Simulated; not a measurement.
# Pt8Ho4, PBE: a self-consistent calculation at fixed positions

Program: an electronic-structure code (development build), plane waves with its own PAW datasets. The cell is a slab in vacuum. It was generated, and needn't be a real material.

## Input

Lengths are in Å, energies in eV and positions fractional. Keys for the starting density, mixing and convergence are left out.

```yaml
crystal:
  lattice:
    - [7.791346, 0.0, 0.0]
    - [0.070646, -5.562176, 0.0]
    - [0.0, 0.0, 16.848456]
  atoms:
    - { symbol: Pt, position: [0.745832, 0.181886, 0.028009] }
    - { symbol: Pt, position: [0.286115, 0.568648, 0.202543] }
    - { symbol: Pt, position: [0.747086, 0.651912, 0.043713] }
    - { symbol: Pt, position: [0.250294, 0.080988, 0.209335] }
    - { symbol: Pt, position: [0.98369, 0.380758, 0.123675] }
    - { symbol: Pt, position: [0.47328, 0.880181, 0.294485] }
    - { symbol: Pt, position: [0.473154, 0.898304, 0.142339] }
    - { symbol: Pt, position: [0.978238, 0.389054, 0.285089] }
    - { symbol: Ho, position: [0.112596, 0.877011, 0.049414] }
    - { symbol: Ho, position: [0.582211, 0.335876, 0.215386] }
    - { symbol: Ho, position: [0.397303, 0.346242, 0.060876] }
    - { symbol: Ho, position: [0.883153, 0.875087, 0.206641] }
kpoints:
  mp_grid: { grid: [3, 3, 1], shift: [0.5, 0.5, 0.0] }
magnetization:
  spin_polarized: false
scf:
  occupations: { method: fermi_dirac }
  lower_state_search: "off"
hamiltonian:
  pseudopotentials: { kind: paw }
  xc: pbe
basis:
  ecutwfc: 420
```

## Result

- Free energy: -145452.5473 eV per cell, -12121.0456 eV per atom (its zero depends on the PAW datasets)
- Energy extrapolated to zero smearing: -145451.0198 eV per cell
- Valence electrons: 228
- k-points at the start of the run: 5
- Spin: not polarised

Electrons near each atom are the smooth valence density's integral over a sphere (radii in Å: Pt 1.40, Ho 1.40). The spheres may overlap, only waves up to 11 Å⁻¹ are summed, and the values aren't ionic charges.

| Atom | Electrons |
|---|---|
| Pt 1 | 16.81 |
| Pt 2 | 17.07 |
| Pt 3 | 16.82 |
| Pt 4 | 17.24 |
| Pt 5 | 16.87 |
| Pt 6 | 16.95 |
| Pt 7 | 17.26 |
| Pt 8 | 16.77 |
| Ho 9 | 18.90 |
| Ho 10 | 19.04 |
| Ho 11 | 19.02 |
| Ho 12 | 18.86 |

Long-wave Fourier components of the smooth valence density, as its integral over the cell times exp(-iG·r), in electrons:

| h k l | d, Å | Re | Im |
|---|---|---|---|
| 0 0 1 | 16.849 | 108 | -156 |
| 0 0 2 | 8.424 | -35.7 | -92.8 |
| 1 0 0 | 7.791 | -7.50 | -2.60 |
| 1 0 1 | 7.071 | -11.5 | 14.5 |
| 1 0 -1 | 7.071 | 12.4 | -2.19 |
| 1 0 2 | 5.720 | 0.84 | 21.1 |
| 1 0 -2 | 5.720 | 16.1 | 17.2 |
| 0 0 3 | 5.616 | -8.60 | 1.59 |
| 0 1 0 | 5.562 | 3.51 | -8.29 |
| 0 1 1 | 5.282 | -4.05 | -8.44 |
| 0 1 -1 | 5.282 | 4.77 | -3.19 |
| 0 1 2 | 4.642 | -6.47 | 0.07 |
| 0 1 -2 | 4.642 | 1.22 | -1.28 |
| 1 0 3 | 4.556 | 9.23 | 14.6 |

This state isn't known to be the ground state.
